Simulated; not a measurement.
# Ga4Sr, a composed functional: a self-consistent calculation at fixed positions

Program: an electronic-structure code (development build), plane waves with its own PAW datasets. The cell is a known structure type with other elements put in, then strained and with its atoms displaced. It was generated, and needn't be a real material.

## Input

Lengths are in Å, energies in eV and positions fractional. Keys for the starting density, mixing and convergence are left out.

```yaml
crystal:
  lattice:
    - [0.010922, 4.573894, -0.068041]
    - [4.255192, 0.010922, 0.045315]
    - [2.07302, 2.382554, -5.717678]
  atoms:
    - { symbol: Ga, position: [0.377944, 0.354551, 0.257403] }
    - { symbol: Ga, position: [0.6221, 0.625096, 0.75843] }
    - { symbol: Sr, position: [0.978597, 0.003179, 0.007528] }
    - { symbol: Ga, position: [0.750188, 0.258167, 0.490498] }
    - { symbol: Ga, position: [0.247176, 0.751901, 0.500485] }
kpoints:
  mp_grid: { grid: [4, 5, 3], shift: [0.0, 0.5, 0.0] }
magnetization:
  spin_polarized: false
scf:
  occupations: { method: gaussian, width: 0.0789 }
  lower_state_search: "off"
hamiltonian:
  pseudopotentials: { kind: paw }
  xc: { exchange: r2scan, correlation: pbesol }
basis:
  ecutwfc: 500
```

## Result

- Free energy: -18745.5324 eV per cell, -3749.1065 eV per atom (its zero depends on the PAW datasets)
- Energy extrapolated to zero smearing: -18745.5304 eV per cell
- Valence electrons: 62
- k-points at the start of the run: 31
- Spin: not polarised

Electrons near each atom are the smooth valence density's integral over a sphere (radii in Å: Ga 1.40, Sr 1.40). The spheres may overlap, only waves up to 11 Å⁻¹ are summed, and the values aren't ionic charges.

| Atom | Electrons |
|---|---|
| Ga 1 | 12.17 |
| Ga 2 | 12.08 |
| Sr 3 | 7.99 |
| Ga 4 | 12.07 |
| Ga 5 | 12.07 |

Long-wave Fourier components of the smooth valence density, as its integral over the cell times exp(-iG·r), in electrons:

| h k l | d, Å | Re | Im |
|---|---|---|---|
| 0 0 1 | 5.703 | -15.4 | -1.02 |
| 1 0 1 | 4.290 | -8.06 | 1.33 |
| 1 0 0 | 4.200 | -8.88 | 0.87 |
| 0 1 0 | 4.014 | -8.12 | -1.01 |
| 0 1 1 | 3.959 | -9.94 | -0.62 |
| 1 1 1 | 3.123 | 4.70 | 0.49 |
| 1 -1 0 | 3.106 | 4.57 | -1.20 |
| 1 0 2 | 2.969 | 16.5 | -1.18 |
| 1 0 -1 | 2.880 | 15.8 | 1.42 |
| 0 1 -1 | 2.865 | 18.5 | 1.57 |
| 0 0 2 | 2.852 | 4.16 | 2.35 |
| 0 1 2 | 2.805 | 16.5 | -0.86 |
| 1 -1 1 | 2.771 | 20.1 | 1.78 |
| 1 1 2 | 2.745 | 22.3 | 0.62 |

This state isn't known to be the ground state.
